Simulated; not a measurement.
# GdSi2, LDA: a self-consistent calculation at fixed positions

Program: an electronic-structure code (development build), plane waves with its own PAW datasets. The cell is a known structure type with other elements put in, at an estimated volume. It was generated, and needn't be a real material.

## Input

Lengths are in Å, energies in eV and positions fractional. Keys for the starting density, mixing and convergence are left out.

```yaml
crystal:
  lattice:
    - [3.91970528, 0.0, 0.0]
    - [-1.95985264, 3.39456708, 0.0]
    - [0.0, 0.0, 5.29414807]
  atoms:
    - { symbol: Gd, position: [0.0, 0.0, 0.0] }
    - { symbol: Si, position: [0.3333, 0.6667, 0.4] }
    - { symbol: Si, position: [0.6667, 0.3333, 0.6] }
kpoints:
  mp_grid: { grid: [5, 5, 4], shift: [0.0, 0.0, 0.0] }
magnetization:
  spin_polarized: false
scf:
  occupations: { method: fermi_dirac, width: 0.1101 }
  lower_state_search: "off"
hamiltonian:
  pseudopotentials: { kind: paw }
  xc: lda
basis:
  ecutwfc: 420
```

## Result

- Free energy: -10338.7304 eV per cell, -3446.2435 eV per atom (its zero depends on the PAW datasets)
- Energy extrapolated to zero smearing: -10338.2401 eV per cell
- Valence electrons: 26
- k-points at the start of the run: 33
- Spin: not polarised

Electrons near each atom are the smooth valence density's integral over a sphere (radii in Å: Gd 1.40, Si 1.40). The spheres may overlap, only waves up to 11 Å⁻¹ are summed, and the values aren't ionic charges.

| Atom | Electrons |
|---|---|
| Gd 1 | 15.84 |
| Si 2 | 3.28 |
| Si 3 | 3.28 |

Long-wave Fourier components of the smooth valence density, as its integral over the cell times exp(-iG·r), in electrons:

| h k l | d, Å | Re | Im |
|---|---|---|---|
| 0 0 1 | 5.294 | 10.4 | 0.00 |
| 0 1 0 | 3.395 | 10.1 | 0.00 |
| 1 0 0 | 3.395 | 10.1 | 0.00 |
| 1 -1 0 | 3.395 | 10.1 | 0.00 |
| 0 1 1 | 2.858 | 11.8 | 0.00 |
| 0 1 -1 | 2.858 | 9.87 | 0.00 |
| 1 0 1 | 2.858 | 9.87 | 0.00 |
| 1 0 -1 | 2.858 | 11.8 | 0.00 |
| 1 -1 1 | 2.858 | 11.8 | 0.00 |
| 1 -1 -1 | 2.858 | 9.87 | 0.00 |
| 0 0 2 | 2.647 | 9.81 | 0.00 |
| 0 1 2 | 2.087 | 7.06 | 0.00 |
| 0 1 -2 | 2.087 | 7.26 | 0.00 |
| 1 0 2 | 2.087 | 7.26 | 0.00 |

This state isn't known to be the ground state.
